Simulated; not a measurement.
# Mo2As4, PBE: a self-consistent calculation at fixed positions

Program: an electronic-structure code (development build), plane waves with its own PAW datasets. The cell is disordered. It was generated, and needn't be a real material.

## Input

Lengths are in Å, energies in eV and positions fractional. Keys for the starting density, mixing and convergence are left out.

```yaml
crystal:
  lattice:
    - [5.230686, -0.140063, -1.005655]
    - [0.201178, 4.860202, 0.475089]
    - [0.360614, -0.785598, 3.889183]
  atoms:
    - { symbol: Mo, position: [0.729524, 0.934615, 0.668432] }
    - { symbol: Mo, position: [0.61609, 0.457571, 0.978108] }
    - { symbol: As, position: [0.009342, 0.775494, 0.187971] }
    - { symbol: As, position: [0.415479, 0.966309, 0.141581] }
    - { symbol: As, position: [0.296656, 0.456418, 0.430899] }
    - { symbol: As, position: [0.113146, 0.26328, 0.87857] }
kpoints:
  mp_grid: { grid: [4, 4, 5], shift: [0.0, 0.5, 0.0] }
magnetization:
  spin_polarized: false
scf:
  occupations: { method: fermi_dirac }
  lower_state_search: "off"
hamiltonian:
  pseudopotentials: { kind: paw }
  xc: pbe
basis:
  ecutwfc: 420
```

## Result

- Free energy: -29332.2935 eV per cell, -4888.7156 eV per atom (its zero depends on the PAW datasets)
- Energy extrapolated to zero smearing: -29332.2085 eV per cell
- Valence electrons: 88
- k-points at the start of the run: 40
- Spin: not polarised

Electrons near each atom are the smooth valence density's integral over a sphere (radii in Å: Mo 1.40, As 1.40). The spheres may overlap, only waves up to 11 Å⁻¹ are summed, and the values aren't ionic charges.

| Atom | Electrons |
|---|---|
| Mo 1 | 12.71 |
| Mo 2 | 12.69 |
| As 3 | 14.46 |
| As 4 | 14.50 |
| As 5 | 14.50 |
| As 6 | 14.44 |

Long-wave Fourier components of the smooth valence density, as its integral over the cell times exp(-iG·r), in electrons:

| h k l | d, Å | Re | Im |
|---|---|---|---|
| 1 0 0 | 5.306 | -2.12 | -9.21 |
| 0 1 0 | 4.864 | 0.65 | 0.66 |
| 0 0 1 | 3.949 | 14.5 | -6.81 |
| 1 -1 0 | 3.609 | 10.6 | 4.94 |
| 1 1 0 | 3.562 | -9.99 | 10.4 |
| 1 0 -1 | 3.316 | 13.5 | -0.23 |
| 0 1 -1 | 3.224 | -10.7 | -3.09 |
| 1 0 1 | 3.038 | -10.4 | 4.20 |
| 0 1 1 | 2.928 | 18.1 | -3.57 |
| 1 1 -1 | 2.840 | -8.01 | -16.9 |
| 1 -1 1 | 2.679 | -20.6 | -6.01 |
| 2 0 0 | 2.653 | 1.69 | -5.40 |
| 1 -1 -1 | 2.650 | 14.4 | -25.3 |
| 1 1 1 | 2.486 | 5.99 | -21.2 |

This state isn't known to be the ground state.
